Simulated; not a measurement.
# Cl2O2Tm2, PBE with spin-orbit coupling: a self-consistent calculation at fixed positions

Program: an electronic-structure code (development build), plane waves with its own PAW datasets. The cell is a known structure type with other elements put in, at an estimated volume. It was generated, and needn't be a real material.

## Input

Lengths are in Å, energies in eV and positions fractional. Keys for the starting density, mixing and convergence are left out.

```yaml
crystal:
  lattice:
    - [3.926119, 0.0, 0.0]
    - [0.0, 3.926119, 0.0]
    - [0.0, 0.0, 6.654771]
  atoms:
    - { symbol: Cl, position: [0.0, 0.5, 0.635] }
    - { symbol: Cl, position: [0.5, 0.0, 0.365] }
    - { symbol: O, position: [0.0, 0.0, 0.0] }
    - { symbol: O, position: [0.5, 0.5, 0.0] }
    - { symbol: Tm, position: [0.0, 0.5, 0.18], spin: 2, spin_axis: [0.57778, 0.67787, -0.45461] }
    - { symbol: Tm, position: [0.5, 0.0, 0.82], spin: 2, spin_axis: [0.57778, 0.67787, -0.45461] }
kpoints:
  mp_grid: { grid: [5, 5, 3], shift: [0.5, 0.5, 0.5] }
magnetization:
  noncollinear: true
  spin_orbit: true
scf:
  occupations: { method: fermi_dirac }
hamiltonian:
  pseudopotentials: { kind: paw_fr }
  xc: pbe
basis:
  ecutwfc: 420
```

## Result

- Free energy: -29158.7404 eV per cell, -4859.7901 eV per atom (its zero depends on the PAW datasets)
- Energy extrapolated to zero smearing: -29158.5707 eV per cell
- Valence electrons: 72
- k-points at the start of the run: 38
- Spin: spinor wavefunctions
- Total spin moment of the cell: about (0.1, 1.6, -2.7) μB

Electrons near each atom are the smooth valence density's integral over a sphere (radii in Å: Cl 1.28, O 0.95, Tm 1.40). The spheres may overlap, only waves up to 11 Å⁻¹ are summed, and the values aren't ionic charges. The spin moments are the program's own, under a smooth weight round each atom that overlaps its neighbours', so an atom can show some of a neighbour's spin and they needn't add up to the total.

| Atom | Electrons | Spin moment (x, y, z), μB |
|---|---|---|
| Cl 1 | 6.26 | 0.00, 0.01, -0.02 |
| Cl 2 | 6.26 | 0.00, 0.01, -0.02 |
| O 3 | 5.67 | 0.01, 0.08, -0.14 |
| O 4 | 5.67 | 0.01, 0.08, -0.14 |
| Tm 5 | 20.75 | 0.04, 0.70, -1.21 |
| Tm 6 | 20.75 | 0.04, 0.70, -1.21 |

Long-wave Fourier components of the smooth valence density, as its integral over the cell times exp(-iG·r), in electrons:

| h k l | d, Å | Re | Im |
|---|---|---|---|
| 0 0 1 | 6.655 | 21.1 | 0.00 |
| 0 1 1 | 3.381 | 0.00 | 23.9 |
| 0 1 -1 | 3.381 | 0.00 | -23.9 |
| 1 0 1 | 3.381 | 0.00 | -23.9 |
| 1 0 -1 | 3.381 | 0.00 | 23.9 |
| 0 0 2 | 3.327 | -12.3 | 0.00 |
| 1 1 0 | 2.776 | -27.5 | 0.00 |
| 1 -1 0 | 2.776 | -27.5 | 0.00 |
| 1 1 1 | 2.562 | -0.36 | 0.00 |
| 1 1 -1 | 2.562 | -0.37 | 0.00 |
| 1 -1 1 | 2.562 | -0.37 | 0.00 |
| 1 -1 -1 | 2.562 | -0.36 | 0.00 |
| 0 1 2 | 2.538 | 0.00 | 27.0 |
| 0 1 -2 | 2.538 | 0.00 | -27.0 |

This state isn't known to be the ground state. An open f shell has many self-consistent states, and a run often ends in a higher one.
